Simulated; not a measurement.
# Cs2MoCl6, a composed functional: a self-consistent calculation at fixed positions

Program: an electronic-structure code (development build), plane waves with its own PAW datasets. The cell is strained, with displaced atoms. It was generated, and needn't be a real material. It carries a charge of -2 e.

## Input

Lengths are in Å, energies in eV and positions fractional. Keys for the starting density, mixing and convergence are left out.

```yaml
crystal:
  lattice:
    - [-0.030486, 5.101543, 5.122582]
    - [5.147174, -0.048919, 5.141015]
    - [5.140459, 5.113261, -0.042204]
  atoms:
    - { symbol: Cs, position: [0.26033, 0.25232, 0.246357] }
    - { symbol: Cs, position: [0.72503, 0.784562, 0.731353] }
    - { symbol: Mo, position: [0.019056, 0.993071, 0.996558] }
    - { symbol: Cl, position: [0.244345, 0.770025, 0.20982] }
    - { symbol: Cl, position: [0.210457, 0.769003, 0.772128] }
    - { symbol: Cl, position: [0.766156, 0.242403, 0.747588] }
    - { symbol: Cl, position: [0.766737, 0.239716, 0.226359] }
    - { symbol: Cl, position: [0.218838, 0.229206, 0.785162] }
    - { symbol: Cl, position: [0.79816, 0.763245, 0.209688] }
kpoints:
  mp_grid: { grid: [3, 3, 3], shift: [0.0, 0.5, 0.5] }
magnetization:
  spin_polarized: false
scf:
  occupations: { method: fermi_dirac }
  lower_state_search: "off"
hamiltonian:
  pseudopotentials: { kind: paw }
  xc: { exchange: rpw86, correlation: pbe }
total_charge: -2
basis:
  ecutwfc: 420
```

## Result

- Free energy: -23019.3566 eV per cell, -2557.7063 eV per atom (its zero depends on the PAW datasets)
- Energy extrapolated to zero smearing: -23019.1982 eV per cell
- Valence electrons: 76
- k-points at the start of the run: 14
- Spin: not polarised

Electrons near each atom are the smooth valence density's integral over a sphere (radii in Å: Cs 1.40, Mo 1.40, Cl 1.28). The spheres may overlap, only waves up to 11 Å⁻¹ are summed, and the values aren't ionic charges.

| Atom | Electrons |
|---|---|
| Cs 1 | 6.71 |
| Cs 2 | 6.71 |
| Mo 3 | 13.14 |
| Cl 4 | 6.40 |
| Cl 5 | 6.36 |
| Cl 6 | 6.28 |
| Cl 7 | 6.31 |
| Cl 8 | 6.41 |
| Cl 9 | 6.37 |

Long-wave Fourier components of the smooth valence density, as the integral over the cell of the density times exp(-iG·r), in electrons:

| h k l | d, Å | Re | Im |
|---|---|---|---|
| 0 1 0 | 5.973 | 16.5 | 0.29 |
| 0 0 1 | 5.962 | 17.1 | 0.47 |
| 1 0 0 | 5.944 | 16.1 | -1.45 |
| 1 1 1 | 5.897 | 15.7 | -0.52 |
| 0 1 1 | 5.159 | 10.9 | 3.04 |
| 1 1 0 | 5.153 | 11.4 | -0.04 |
| 1 0 1 | 5.131 | 11.1 | -3.13 |
| 0 1 -1 | 3.658 | 9.10 | -0.14 |
| 1 0 -1 | 3.654 | 9.75 | -3.01 |
| 1 -1 0 | 3.651 | 8.42 | -1.81 |
| 1 2 1 | 3.637 | 8.73 | -1.14 |
| 1 1 2 | 3.625 | 8.86 | -1.89 |
| 2 1 1 | 3.615 | 8.74 | 0.13 |
| 1 1 -1 | 3.118 | 6.77 | -0.78 |

This state isn't known to be the ground state.
